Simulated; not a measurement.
# Br6C2H2, a composed functional: a self-consistent calculation at fixed positions

Program: an electronic-structure code (development build), plane waves with its own PAW datasets. The cell is a known structure type with other elements put in, at an estimated volume, with no exact symmetry. It was generated, and needn't be a real material.

## Input

Lengths are in Å, energies in eV and positions fractional. Keys for the starting density, mixing and convergence are left out.

```yaml
crystal:
  lattice:
    - [3.18432774, 5.41079987, -0.08293984]
    - [-3.13522544, 5.38245089, -0.08645332]
    - [0.00404744, -0.11268131, 7.13432105]
  atoms:
    - { symbol: Br, position: [0.711102, 0.934006, 0.986895] }
    - { symbol: Br, position: [0.064669, 0.625224, 0.513358] }
    - { symbol: Br, position: [0.353599, 0.699248, 0.994023] }
    - { symbol: Br, position: [0.305649, 0.05079, 0.499901] }
    - { symbol: Br, position: [0.955615, 0.359785, 0.01071] }
    - { symbol: Br, position: [0.652576, 0.300267, 0.513795] }
    - { symbol: C, position: [0.672798, 0.664208, 0.078084] }
    - { symbol: C, position: [0.318583, 0.342962, 0.585478] }
    - { symbol: H, position: [0.667226, 0.659631, 0.236949] }
    - { symbol: H, position: [0.348057, 0.33981, 0.734781] }
kpoints:
  mp_grid: { grid: [4, 4, 3], shift: [0.5, 0.5, 0.0] }
magnetization:
  spin_polarized: false
scf:
  occupations: { method: fermi_dirac }
  lower_state_search: "off"
hamiltonian:
  pseudopotentials: { kind: paw }
  xc: { exchange: r2scan, correlation: pbesol }
basis:
  ecutwfc: 500
```

## Result

- Free energy: -17330.9678 eV per cell, -1733.0968 eV per atom (its zero depends on the PAW datasets)
- Energy extrapolated to zero smearing: -17330.9678 eV per cell
- Valence electrons: 52
- k-points at the start of the run: 24
- Spin: not polarised

Electrons near each atom are the smooth valence density's integral over a sphere (radii in Å: Br 1.40, C 1.06, H 0.66). The spheres may overlap, only waves up to 11 Å⁻¹ are summed, and the values aren't ionic charges.

| Atom | Electrons |
|---|---|
| Br 1 | 6.19 |
| Br 2 | 6.39 |
| Br 3 | 6.15 |
| Br 4 | 6.19 |
| Br 5 | 6.22 |
| Br 6 | 6.11 |
| C 7 | 3.97 |
| C 8 | 4.14 |
| H 9 | 0.82 |
| H 10 | 0.90 |

Long-wave Fourier components of the smooth valence density, as its integral over the cell times exp(-iG·r), in electrons:

| h k l | d, Å | Re | Im |
|---|---|---|---|
| 0 0 1 | 7.132 | 0.07 | 1.47 |
| 1 0 0 | 5.474 | -3.21 | -0.37 |
| 0 1 0 | 5.431 | -4.87 | 0.14 |
| 1 1 0 | 5.394 | -4.56 | -0.08 |
| 1 0 -1 | 4.374 | -3.08 | 9.45 |
| 1 1 -1 | 4.369 | 4.55 | -8.73 |
| 0 1 -1 | 4.357 | -3.00 | 9.66 |
| 1 0 1 | 4.312 | 3.88 | 8.51 |
| 0 1 1 | 4.286 | 3.31 | 9.47 |
| 1 1 1 | 4.239 | -4.80 | -8.01 |
| 0 0 2 | 3.566 | 22.7 | -5.78 |
| 1 -1 0 | 3.160 | -2.85 | 0.82 |
| 2 1 0 | 3.138 | -3.02 | 0.42 |
| 1 2 0 | 3.114 | -2.03 | -0.49 |

This state isn't known to be the ground state.
